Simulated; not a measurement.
# Y2Al2B6, r2SCAN: a self-consistent calculation at fixed positions

Program: an electronic-structure code (development build), plane waves with its own PAW datasets. The cell is a known structure type with other elements put in, then strained and with its atoms displaced. It was generated, and needn't be a real material.

## Input

Lengths are in Å, energies in eV and positions fractional. Keys for the starting density, mixing and convergence are left out.

```yaml
crystal:
  lattice:
    - [1.808842, 3.180743, 0.051455]
    - [-3.609435, -0.004768, -0.026327]
    - [0.082342, 0.138285, 11.505717]
  atoms:
    - { symbol: "Y", position: [0.997796, 0.0009, 0.997654] }
    - { symbol: "Y", position: [0.99171, 0.001388, 0.500456] }
    - { symbol: Al, position: [0.656344, 0.323167, 0.251852] }
    - { symbol: Al, position: [0.332029, 0.673379, 0.749885] }
    - { symbol: B, position: [0.009265, 0.014429, 0.246628] }
    - { symbol: B, position: [0.998871, 0.995915, 0.75091] }
    - { symbol: B, position: [0.673501, 0.340784, 0.086146] }
    - { symbol: B, position: [0.334647, 0.661325, 0.587147] }
    - { symbol: B, position: [0.674892, 0.335244, 0.411969] }
    - { symbol: B, position: [0.337772, 0.677582, 0.913248] }
kpoints:
  mp_grid: { grid: [6, 6, 2], shift: [0.5, 0.5, 0.5] }
magnetization:
  spin_polarized: false
scf:
  occupations: { method: fermi_dirac }
  lower_state_search: "off"
hamiltonian:
  pseudopotentials: { kind: paw }
  xc: r2scan
basis:
  ecutwfc: 500
```

## Result

- Free energy: -9725.4278 eV per cell, -972.5428 eV per atom (its zero depends on the PAW datasets)
- Energy extrapolated to zero smearing: -9725.3691 eV per cell
- Valence electrons: 46
- k-points at the start of the run: 36
- Spin: not polarised

Electrons near each atom are the smooth valence density's integral over a sphere (radii in Å: Y 1.40, Al 1.40, B 1.15). The spheres may overlap, only waves up to 11 Å⁻¹ are summed, and the values aren't ionic charges.

| Atom | Electrons |
|---|---|
| Y 1 | 9.47 |
| Y 2 | 9.45 |
| Al 3 | 3.16 |
| Al 4 | 3.16 |
| B 5 | 2.63 |
| B 6 | 2.64 |
| B 7 | 2.79 |
| B 8 | 2.82 |
| B 9 | 2.84 |
| B 10 | 2.83 |

Long-wave Fourier components of the smooth valence density, as its integral over the cell times exp(-iG·r), in electrons:

| h k l | d, Å | Re | Im |
|---|---|---|---|
| 0 0 1 | 11.502 | 0.06 | 0.18 |
| 0 0 2 | 5.751 | 13.2 | 0.20 |
| 0 0 3 | 3.834 | -0.02 | 0.36 |
| 1 0 0 | 3.178 | 10.6 | 0.35 |
| 1 -1 0 | 3.142 | 10.3 | 0.48 |
| 0 1 0 | 3.135 | 10.4 | -0.11 |
| 1 0 1 | 3.082 | 3.61 | -0.16 |
| 1 -1 1 | 3.050 | -3.50 | -0.19 |
| 1 0 -1 | 3.044 | -3.45 | -0.27 |
| 0 1 -1 | 3.025 | 3.84 | -0.04 |
| 0 1 1 | 3.024 | -3.60 | 0.26 |
| 1 -1 -1 | 3.012 | 3.39 | -0.38 |
| 0 0 4 | 2.876 | 10.6 | 0.28 |
| 1 0 2 | 2.810 | 6.60 | 0.50 |

This state isn't known to be the ground state.
